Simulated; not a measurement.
# Lu2Cs2Cd2Be6, PBE: a self-consistent calculation at fixed positions

Program: an electronic-structure code (development build), plane waves with its own PAW datasets. The cell is a known structure type with other elements put in, at an estimated volume. It was generated, and needn't be a real material.

## Input

Lengths are in Å, energies in eV and positions fractional. Keys for the starting density, mixing and convergence are left out.

```yaml
crystal:
  lattice:
    - [3.766973, 0.0, 0.0]
    - [1.883486, -6.997834, 0.0]
    - [0.0, 0.0, -9.821074]
  atoms:
    - { symbol: Lu, position: [0.0, 0.0, 0.0] }
    - { symbol: Lu, position: [0.0, 0.0, 0.5] }
    - { symbol: Cs, position: [0.74256, 0.51488, 0.75] }
    - { symbol: Cs, position: [0.25744, 0.48512, 0.25] }
    - { symbol: Cd, position: [0.45839, 0.08322, 0.75] }
    - { symbol: Cd, position: [0.54161, 0.91678, 0.25] }
    - { symbol: Be, position: [0.3793, 0.2414, 0.95402] }
    - { symbol: Be, position: [0.6207, 0.7586, 0.45402] }
    - { symbol: Be, position: [0.6207, 0.7586, 0.04598] }
    - { symbol: Be, position: [0.3793, 0.2414, 0.54598] }
    - { symbol: Be, position: [0.05984, 0.88032, 0.75] }
    - { symbol: Be, position: [0.94016, 0.11968, 0.25] }
kpoints:
  mp_grid: { grid: [5, 3, 2], shift: [0.0, 0.5, 0.5] }
magnetization:
  spin_polarized: false
scf:
  occupations: { method: fermi_dirac }
  lower_state_search: "off"
hamiltonian:
  pseudopotentials: { kind: paw }
  xc: pbe
basis:
  ecutwfc: 420
```

## Result

- Free energy: -57859.2943 eV per cell, -4821.6079 eV per atom (its zero depends on the PAW datasets)
- Energy extrapolated to zero smearing: -57859.1956 eV per cell
- Valence electrons: 120
- k-points at the start of the run: 8
- Spin: not polarised

Electrons near each atom are the smooth valence density's integral over a sphere (radii in Å: Lu 1.40, Cs 1.40, Cd 1.40, Be 1.31). The spheres may overlap, only waves up to 11 Å⁻¹ are summed, and the values aren't ionic charges.

| Atom | Electrons |
|---|---|
| Lu 1 | 23.09 |
| Lu 2 | 23.09 |
| Cs 3 | 6.74 |
| Cs 4 | 6.74 |
| Cd 5 | 19.12 |
| Cd 6 | 19.12 |
| Be 7 | 1.68 |
| Be 8 | 1.68 |
| Be 9 | 1.68 |
| Be 10 | 1.68 |
| Be 11 | 1.80 |
| Be 12 | 1.80 |

Long-wave Fourier components of the smooth valence density, as its integral over the cell times exp(-iG·r), in electrons:

| h k l | d, Å | Re | Im |
|---|---|---|---|
| 0 1 0 | 6.998 | 66.4 | 0.00 |
| 0 1 1 | 5.699 | 16.1 | 0.00 |
| 0 1 -1 | 5.699 | -16.1 | 0.00 |
| 0 0 2 | 4.910 | -1.19 | 0.00 |
| 0 1 2 | 4.020 | 20.4 | 0.00 |
| 0 1 -2 | 4.020 | 20.4 | 0.00 |
| 1 0 0 | 3.638 | 7.65 | 0.00 |
| 1 1 0 | 3.638 | 7.64 | 0.00 |
| 0 2 0 | 3.499 | 56.7 | 0.00 |
| 1 0 1 | 3.411 | 0.98 | 0.00 |
| 1 0 -1 | 3.411 | -0.98 | 0.00 |
| 1 1 1 | 3.411 | -0.99 | 0.00 |
| 1 1 -1 | 3.411 | 0.99 | 0.00 |
| 0 2 1 | 3.296 | 24.8 | 0.00 |

This state isn't known to be the ground state.
